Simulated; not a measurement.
# Fe2Cr4O8, a composed functional: a self-consistent calculation at fixed positions

Program: an electronic-structure code (development build), plane waves with its own PAW datasets. The cell matches entry 9007325 of the Crystallography Open Database, at 1.020 times its volume per atom.

## Input

Lengths are in Å, energies in eV and positions fractional. Keys for the starting density, mixing and convergence are left out.

```yaml
crystal:
  lattice:
    - [0.0, 4.21579873, 4.21579873]
    - [4.21579873, 0.0, 4.21579873]
    - [4.21579873, 4.21579873, 0.0]
  atoms:
    - { symbol: Fe, position: [0.125, 0.125, 0.125] }
    - { symbol: Fe, position: [0.875, 0.875, 0.875] }
    - { symbol: Cr, position: [0.5, 0.5, 0.5] }
    - { symbol: Cr, position: [0.0, 0.5, 0.5] }
    - { symbol: Cr, position: [0.5, 0.5, 0.0] }
    - { symbol: Cr, position: [0.5, 0.0, 0.5] }
    - { symbol: O, position: [0.26265, 0.26265, 0.26265] }
    - { symbol: O, position: [0.28795, 0.73735, 0.73735] }
    - { symbol: O, position: [0.26265, 0.26265, 0.71205] }
    - { symbol: O, position: [0.73735, 0.28795, 0.73735] }
    - { symbol: O, position: [0.71205, 0.26265, 0.26265] }
    - { symbol: O, position: [0.73735, 0.73735, 0.73735] }
    - { symbol: O, position: [0.26265, 0.71205, 0.26265] }
    - { symbol: O, position: [0.73735, 0.73735, 0.28795] }
kpoints:
  mp_grid: { grid: [4, 4, 4], shift: [0.0, 0.0, 0.0] }
magnetization:
  spin_polarized: false
scf:
  occupations: { method: fermi_dirac }
  lower_state_search: "off"
hamiltonian:
  pseudopotentials: { kind: paw }
  xc: { exchange: r2scan, correlation: pbe }
basis:
  ecutwfc: 500
```

## Result

- Free energy: -27045.0325 eV per cell, -1931.7880 eV per atom (its zero depends on the PAW datasets)
- Energy extrapolated to zero smearing: -27044.6828 eV per cell
- Valence electrons: 136
- k-points at the start of the run: 8
- Spin: not polarised

Electrons near each atom are the smooth valence density's integral over a sphere (radii in Å: Fe 1.40, Cr 1.40, O 0.95). The spheres may overlap, only waves up to 11 Å⁻¹ are summed, and the values aren't ionic charges.

| Atom | Electrons |
|---|---|
| Fe 1 | 15.62 |
| Fe 2 | 15.62 |
| Cr 3 | 13.97 |
| Cr 4 | 13.97 |
| Cr 5 | 13.97 |
| Cr 6 | 13.97 |
| O 7 | 5.75 |
| O 8 | 5.75 |
| O 9 | 5.75 |
| O 10 | 5.75 |
| O 11 | 5.75 |
| O 12 | 5.75 |
| O 13 | 5.75 |
| O 14 | 5.75 |

Long-wave Fourier components of the smooth valence density, as its integral over the cell times exp(-iG·r), in electrons:

| h k l | d, Å | Re | Im |
|---|---|---|---|
| 0 0 1 | 4.868 | -9.00 | 0.00 |
| 0 1 0 | 4.868 | -9.00 | 0.00 |
| 1 0 0 | 4.868 | -9.00 | 0.00 |
| 1 1 1 | 4.868 | 9.00 | 0.00 |
| 0 1 -1 | 2.981 | 23.5 | 0.00 |
| 1 0 -1 | 2.981 | 23.5 | 0.00 |
| 1 1 2 | 2.981 | -23.5 | 0.00 |
| 1 2 1 | 2.981 | -23.5 | 0.00 |
| 1 -1 0 | 2.981 | 23.5 | 0.00 |
| 2 1 1 | 2.981 | -23.5 | 0.00 |
| 0 1 2 | 2.542 | -29.8 | 0.00 |
| 0 2 1 | 2.542 | -29.8 | 0.00 |
| 1 0 2 | 2.542 | -29.8 | 0.00 |
| 1 1 -1 | 2.542 | 29.8 | 0.00 |

This state isn't known to be the ground state.
